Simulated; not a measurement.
# Cs2F8Au2, PBE: a self-consistent calculation at fixed positions

Program: an electronic-structure code (development build), plane waves with its own PAW datasets. The cell is a known structure type with other elements put in, then strained and with its atoms displaced. It was generated, and needn't be a real material.

## Input

Lengths are in Å, energies in eV and positions fractional. Keys for the starting density, mixing and convergence are left out.

```yaml
crystal:
  lattice:
    - [0.050879, 6.280927, -0.025512]
    - [6.26837, 0.050879, 0.049414]
    - [3.112249, 3.190363, -6.002089]
  atoms:
    - { symbol: Cs, position: [0.263108, 0.239714, 0.497469] }
    - { symbol: Cs, position: [0.757405, 0.747775, 0.498187] }
    - { symbol: F, position: [0.789592, 0.275967, 0.76358] }
    - { symbol: F, position: [0.257285, 0.435801, 0.772226] }
    - { symbol: F, position: [0.474766, 0.961069, 0.751719] }
    - { symbol: F, position: [0.957363, 0.784779, 0.755146] }
    - { symbol: F, position: [0.688386, 0.521775, 0.255266] }
    - { symbol: F, position: [0.223556, 0.718899, 0.251159] }
    - { symbol: F, position: [0.059957, 0.226755, 0.232408] }
    - { symbol: F, position: [0.531301, 0.038665, 0.245723] }
    - { symbol: Au, position: [0.491199, 0.013486, 0.008574] }
    - { symbol: Au, position: [0.993612, 0.480203, 0.022102] }
kpoints:
  mp_grid: { grid: [3, 3, 3], shift: [0.5, 0.5, 0.5] }
magnetization:
  spin_polarized: false
scf:
  occupations: { method: fermi_dirac, width: 0.039 }
  lower_state_search: "off"
hamiltonian:
  pseudopotentials: { kind: paw }
  xc: pbe
basis:
  ecutwfc: 420
```

## Result

- Free energy: -44104.6601 eV per cell, -3675.3883 eV per atom (its zero depends on the PAW datasets)
- Energy extrapolated to zero smearing: -44104.6601 eV per cell
- Valence electrons: 112
- k-points at the start of the run: 14
- Spin: not polarised

Electrons near each atom are the smooth valence density's integral over a sphere (radii in Å: Cs 1.40, F 0.96, Au 1.40). The spheres may overlap, only waves up to 11 Å⁻¹ are summed, and the values aren't ionic charges.

| Atom | Electrons |
|---|---|
| Cs 1 | 6.76 |
| Cs 2 | 6.73 |
| F 3 | 6.62 |
| F 4 | 6.64 |
| F 5 | 6.62 |
| F 6 | 6.59 |
| F 7 | 6.64 |
| F 8 | 6.63 |
| F 9 | 6.69 |
| F 10 | 6.67 |
| Au 11 | 17.76 |
| Au 12 | 17.81 |

Long-wave Fourier components of the smooth valence density, as its integral over the cell times exp(-iG·r), in electrons:

| h k l | d, Å | Re | Im |
|---|---|---|---|
| 0 0 1 | 6.013 | 21.7 | -3.27 |
| 0 1 0 | 5.594 | 0.63 | -5.07 |
| 1 0 1 | 5.586 | -1.16 | 0.66 |
| 1 0 0 | 5.548 | -0.78 | -1.25 |
| 0 1 1 | 5.522 | -0.49 | -2.24 |
| 1 1 1 | 4.473 | -33.6 | -1.80 |
| 1 -1 0 | 4.400 | -31.8 | -0.85 |
| 1 1 0 | 3.598 | -36.4 | -1.66 |
| 1 -1 1 | 3.580 | -35.2 | 3.33 |
| 1 1 2 | 3.580 | -34.4 | 4.34 |
| 1 -1 -1 | 3.523 | -32.4 | -0.39 |
| 0 1 -1 | 3.402 | -0.30 | -6.15 |
| 1 0 2 | 3.392 | 0.06 | -2.21 |
| 1 0 -1 | 3.366 | 2.53 | -2.36 |

This state isn't known to be the ground state.
